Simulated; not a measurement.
# Cr2O2Cl2, a composed functional: a self-consistent calculation at fixed positions

Program: an electronic-structure code (development build), plane waves with its own PAW datasets. The cell is a known structure type with other elements put in, then strained and with its atoms displaced. It was generated, and needn't be a real material.

## Input

Lengths are in Å, energies in eV and positions fractional. Keys for the starting density, mixing and convergence are left out.

```yaml
crystal:
  lattice:
    - [3.718216, -0.083212, 0.009489]
    - [-0.06962, 2.956593, 0.037232]
    - [0.020536, 0.096306, 7.905232]
  atoms:
    - { symbol: Cr, position: [0.283155, 0.271419, 0.103923], spin: 3.0 }
    - { symbol: Cr, position: [0.767452, 0.716964, 0.904825], spin: -3.0 }
    - { symbol: O, position: [0.22185, 0.822354, 0.981804], spin: 0.0 }
    - { symbol: O, position: [0.7367, 0.25409, 0.058734], spin: 0.0 }
    - { symbol: Cl, position: [0.256145, 0.755347, 0.337445], spin: 0.0 }
    - { symbol: Cl, position: [0.767766, 0.304939, 0.680901], spin: 0.0 }
kpoints:
  mp_grid: { grid: [5, 6, 3], shift: [0, 0, 0] }
magnetization:
  spin_polarized: true
scf:
  occupations: { method: fermi_dirac }
hamiltonian:
  pseudopotentials: { kind: paw }
  xc:
    exchange: pbe
    correlation: pbe
    exx: { coeff: 0.155, omega: 0.131 }
basis:
  ecutwfc: 420
```

## Result

- Free energy: -10051.3780 eV per cell, -1675.2297 eV per atom (its zero depends on the PAW datasets)
- Energy extrapolated to zero smearing: -10051.3780 eV per cell
- Valence electrons: 54
- k-points at the start of the run: 46
- Spin: collinear
- Total spin moment of the cell: about 0.0 μB

Electrons near each atom are the smooth valence density's integral over a sphere (radii in Å: Cr 1.40, O 0.95, Cl 1.28). The spheres may overlap, only waves up to 11 Å⁻¹ are summed, and the values aren't ionic charges. The spin moments are the program's own, from other spheres that don't overlap.

| Atom | Electrons | Spin moment, μB |
|---|---|---|
| Cr 1 | 15.33 | 1.99 |
| Cr 2 | 14.50 | -2.15 |
| O 3 | 6.03 | 0.02 |
| O 4 | 5.97 | 0.01 |
| Cl 5 | 6.30 | 0.02 |
| Cl 6 | 6.33 | -0.02 |

Long-wave Fourier components of the smooth valence density, as its integral over the cell times exp(-iG·r), in electrons:

| h k l | d, Å | Re | Im |
|---|---|---|---|
| 0 0 1 | 7.903 | 26.1 | -1.71 |
| 0 0 2 | 3.952 | 10.2 | -1.99 |
| 1 0 0 | 3.715 | -0.23 | 0.19 |
| 1 0 1 | 3.370 | -16.7 | 3.32 |
| 1 0 -1 | 3.354 | 15.9 | -2.00 |
| 0 1 0 | 2.954 | -2.36 | -0.39 |
| 0 1 1 | 2.790 | -7.09 | -1.54 |
| 0 1 -1 | 2.744 | 6.46 | 0.68 |
| 1 0 2 | 2.715 | -7.56 | 2.13 |
| 1 0 -2 | 2.699 | 7.85 | -3.25 |
| 0 0 3 | 2.634 | 6.29 | -2.87 |
| 0 1 2 | 2.395 | -20.6 | 2.29 |
| 1 -1 0 | 2.366 | 4.02 | -6.25 |
| 0 1 -2 | 2.338 | 22.3 | 0.99 |

This state isn't known to be the ground state.
